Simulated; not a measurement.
# Rh4La2, a composed functional: a self-consistent calculation at fixed positions

Program: an electronic-structure code (development build), plane waves with its own PAW datasets. The cell matches entry 1539384 of the Crystallography Open Database, at 1.034 times its volume per atom.

## Input

Lengths are in Å, energies in eV and positions fractional. Keys for the starting density, mixing and convergence are left out.

```yaml
crystal:
  lattice:
    - [0.0, 3.85634907, 3.85634907]
    - [3.85634907, 0.0, 3.85634907]
    - [3.85634907, 3.85634907, 0.0]
  atoms:
    - { symbol: Rh, position: [0.625, 0.625, 0.625] }
    - { symbol: Rh, position: [0.125, 0.625, 0.625] }
    - { symbol: Rh, position: [0.625, 0.625, 0.125] }
    - { symbol: Rh, position: [0.625, 0.125, 0.625] }
    - { symbol: La, position: [0.0, 0.0, 0.0] }
    - { symbol: La, position: [0.25, 0.25, 0.25] }
kpoints:
  mp_grid: { grid: [4, 4, 4], shift: [0.0, 0.0, 0.0] }
magnetization:
  spin_polarized: false
scf:
  occupations: { method: fermi_dirac }
  lower_state_search: "off"
hamiltonian:
  pseudopotentials: { kind: paw }
  xc: { exchange: r2scan, correlation: pbe }
basis:
  ecutwfc: 500
```

## Result

- Free energy: -38191.0704 eV per cell, -6365.1784 eV per atom (its zero depends on the PAW datasets)
- Energy extrapolated to zero smearing: -38191.0024 eV per cell
- Valence electrons: 90
- k-points at the start of the run: 8
- Spin: not polarised

Electrons near each atom are the smooth valence density's integral over a sphere (radii in Å: Rh 1.40, La 1.40). The spheres may overlap, only waves up to 11 Å⁻¹ are summed, and the values aren't ionic charges.

| Atom | Electrons |
|---|---|
| Rh 1 | 16.34 |
| Rh 2 | 16.34 |
| Rh 3 | 16.34 |
| Rh 4 | 16.34 |
| La 5 | 8.32 |
| La 6 | 8.32 |

Long-wave Fourier components of the smooth valence density, as its integral over the cell times exp(-iG·r), in electrons:

| h k l | d, Å | Re | Im |
|---|---|---|---|
| 0 0 1 | 4.453 | -12.7 | 12.7 |
| 0 1 0 | 4.453 | -12.7 | 12.7 |
| 1 0 0 | 4.453 | -12.7 | 12.7 |
| 1 1 1 | 4.453 | -12.7 | -12.7 |
| 1 2 1 | 2.727 | 6.50 | 0.00 |
| 2 1 1 | 2.727 | 6.50 | 0.00 |
| 0 1 -1 | 2.727 | 6.50 | 0.00 |
| 1 0 -1 | 2.727 | 6.50 | 0.00 |
| 1 1 2 | 2.727 | 6.50 | 0.00 |
| 1 -1 0 | 2.727 | 6.50 | 0.00 |
| 0 1 2 | 2.325 | 14.0 | 14.0 |
| 0 2 1 | 2.325 | 14.0 | 14.0 |
| 1 0 2 | 2.325 | 14.0 | 14.0 |
| 1 1 -1 | 2.325 | 14.0 | -14.0 |

This state isn't known to be the ground state.
